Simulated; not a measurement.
# Ge2Mg4N, r2SCAN: a self-consistent calculation at fixed positions

Program: an electronic-structure code (development build), plane waves with its own PAW datasets. The cell is a crystal's, with a point defect. It was generated, and needn't be a real material.

## Input

Lengths are in Å, energies in eV and positions fractional. Keys for the starting density, mixing and convergence are left out.

```yaml
crystal:
  lattice:
    - [-3.234407, -0.02214, 3.262764]
    - [3.174085, -0.075309, 3.202442]
    - [-0.053169, 6.316647, -0.097448]
  atoms:
    - { symbol: Ge, position: [0.005509, 0.036757, 0.004685] }
    - { symbol: Ge, position: [0.488565, 0.444355, 0.504179] }
    - { symbol: Mg, position: [0.96264, 0.482042, 0.250769] }
    - { symbol: Mg, position: [0.469322, 0.053428, 0.762141] }
    - { symbol: Mg, position: [0.960413, 0.498769, 0.735578] }
    - { symbol: Mg, position: [0.470011, 0.983598, 0.254387] }
    - { symbol: "N", position: [0.421292, 0.554228, 0.046264] }
kpoints:
  mp_grid: { grid: [4, 4, 3], shift: [0.0, 0.0, 0.0] }
magnetization:
  spin_polarized: false
scf:
  occupations: { method: fermi_dirac }
  lower_state_search: "off"
hamiltonian:
  pseudopotentials: { kind: paw }
  xc: r2scan
basis:
  ecutwfc: 500
```

## Result

- Free energy: -16694.3038 eV per cell, -2384.9005 eV per atom (its zero depends on the PAW datasets)
- Energy extrapolated to zero smearing: -16694.2507 eV per cell
- Valence electrons: 73
- k-points at the start of the run: 26
- Spin: not polarised

Electrons near each atom are the smooth valence density's integral over a sphere (radii in Å: Ge 1.40, Mg 1.40, N 1.02). The spheres may overlap, only waves up to 11 Å⁻¹ are summed, and the values aren't ionic charges.

| Atom | Electrons |
|---|---|
| Ge 1 | 13.04 |
| Ge 2 | 13.14 |
| Mg 3 | 8.94 |
| Mg 4 | 8.97 |
| Mg 5 | 8.88 |
| Mg 6 | 9.00 |
| N 7 | 4.42 |

Long-wave Fourier components of the smooth valence density, as its integral over the cell times exp(-iG·r), in electrons:

| h k l | d, Å | Re | Im |
|---|---|---|---|
| 0 0 1 | 6.314 | 4.04 | -1.43 |
| 1 0 0 | 4.594 | -4.06 | -2.48 |
| 0 1 0 | 4.507 | -4.15 | -8.21 |
| 1 0 -1 | 3.732 | 18.0 | -2.00 |
| 0 1 -1 | 3.728 | 15.4 | 2.31 |
| 1 0 1 | 3.698 | 16.7 | -1.31 |
| 0 1 1 | 3.611 | 21.0 | 2.34 |
| 1 1 0 | 3.231 | -5.42 | -3.39 |
| 1 -1 0 | 3.204 | -5.69 | -5.01 |
| 0 0 2 | 3.157 | -5.67 | -2.86 |
| 1 1 -1 | 2.913 | 7.61 | -4.37 |
| 1 -1 1 | 2.877 | 7.29 | 7.24 |
| 1 1 1 | 2.841 | 0.20 | -6.87 |
| 1 -1 -1 | 2.837 | -1.86 | 6.17 |

This state isn't known to be the ground state.
